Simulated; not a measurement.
# Ti2S8P2, a composed functional: a self-consistent calculation at fixed positions

Program: an electronic-structure code (development build), plane waves with its own PAW datasets. The cell is a known structure type with other elements put in, at an estimated volume. It was generated, and needn't be a real material.

## Input

Lengths are in Å, energies in eV and positions fractional. Keys for the starting density, mixing and convergence are left out.

```yaml
crystal:
  lattice:
    - [5.6478235, 0.0, 0.0]
    - [0.0, 5.70822841, 0.0]
    - [0.0, 0.0, 9.11101626]
  atoms:
    - { symbol: Ti, position: [0.5, 0.0, 0.5] }
    - { symbol: S, position: [0.2, 0.26, 0.125] }
    - { symbol: S, position: [0.8, 0.74, 0.125] }
    - { symbol: S, position: [0.2, 0.74, 0.875] }
    - { symbol: S, position: [0.8, 0.26, 0.875] }
    - { symbol: Ti, position: [0.0, 0.0, 0.0] }
    - { symbol: S, position: [0.74, 0.8, 0.63] }
    - { symbol: S, position: [0.26, 0.2, 0.63] }
    - { symbol: S, position: [0.74, 0.2, 0.37] }
    - { symbol: S, position: [0.26, 0.8, 0.37] }
    - { symbol: P, position: [0.0, 0.5, 0.0] }
    - { symbol: P, position: [0.0, 0.0, 0.5] }
kpoints:
  mp_grid: { grid: [3, 3, 2], shift: [0.0, 0.0, 0.0] }
magnetization:
  spin_polarized: false
scf:
  occupations: { method: tetrahedron }
  lower_state_search: "off"
hamiltonian:
  pseudopotentials: { kind: paw }
  xc:
    exchange: { pbe: { weight: 1.0, kappa: 0.536, mu: 0.2287 } }
    correlation: pbesol
basis:
  ecutwfc: 420
```

## Result

- Free energy: -13748.6982 eV per cell, -1145.7249 eV per atom (its zero depends on the PAW datasets)
- Valence electrons: 82
- k-points at the start of the run: 8
- Spin: not polarised

Electrons near each atom are the smooth valence density's integral over a sphere (radii in Å: Ti 1.40, S 1.32, P 1.39). The spheres may overlap, only waves up to 11 Å⁻¹ are summed, and the values aren't ionic charges.

| Atom | Electrons |
|---|---|
| Ti 1 | 12.02 |
| S 2 | 5.48 |
| S 3 | 5.48 |
| S 4 | 5.48 |
| S 5 | 5.48 |
| Ti 6 | 11.71 |
| S 7 | 5.45 |
| S 8 | 5.45 |
| S 9 | 5.45 |
| S 10 | 5.45 |
| P 11 | 5.29 |
| P 12 | 4.87 |

Long-wave Fourier components of the smooth valence density, as its integral over the cell times exp(-iG·r), in electrons:

| h k l | d, Å | Re | Im |
|---|---|---|---|
| 0 0 1 | 9.111 | 0.44 | 0.00 |
| 0 1 0 | 5.708 | 24.9 | 0.00 |
| 1 0 0 | 5.648 | 11.8 | 0.00 |
| 0 1 1 | 4.837 | -10.9 | 0.00 |
| 0 1 -1 | 4.837 | -10.9 | 0.00 |
| 1 0 1 | 4.800 | 23.7 | 0.00 |
| 1 0 -1 | 4.800 | 23.7 | 0.00 |
| 0 0 2 | 4.556 | 24.0 | 0.00 |
| 1 1 0 | 4.015 | -0.65 | 0.00 |
| 1 -1 0 | 4.015 | -0.65 | 0.00 |
| 1 1 1 | 3.674 | 12.2 | -0.30 |
| 1 1 -1 | 3.674 | 12.2 | 0.30 |
| 1 -1 1 | 3.674 | 12.2 | 0.30 |
| 1 -1 -1 | 3.674 | 12.2 | -0.30 |

This state isn't known to be the ground state.
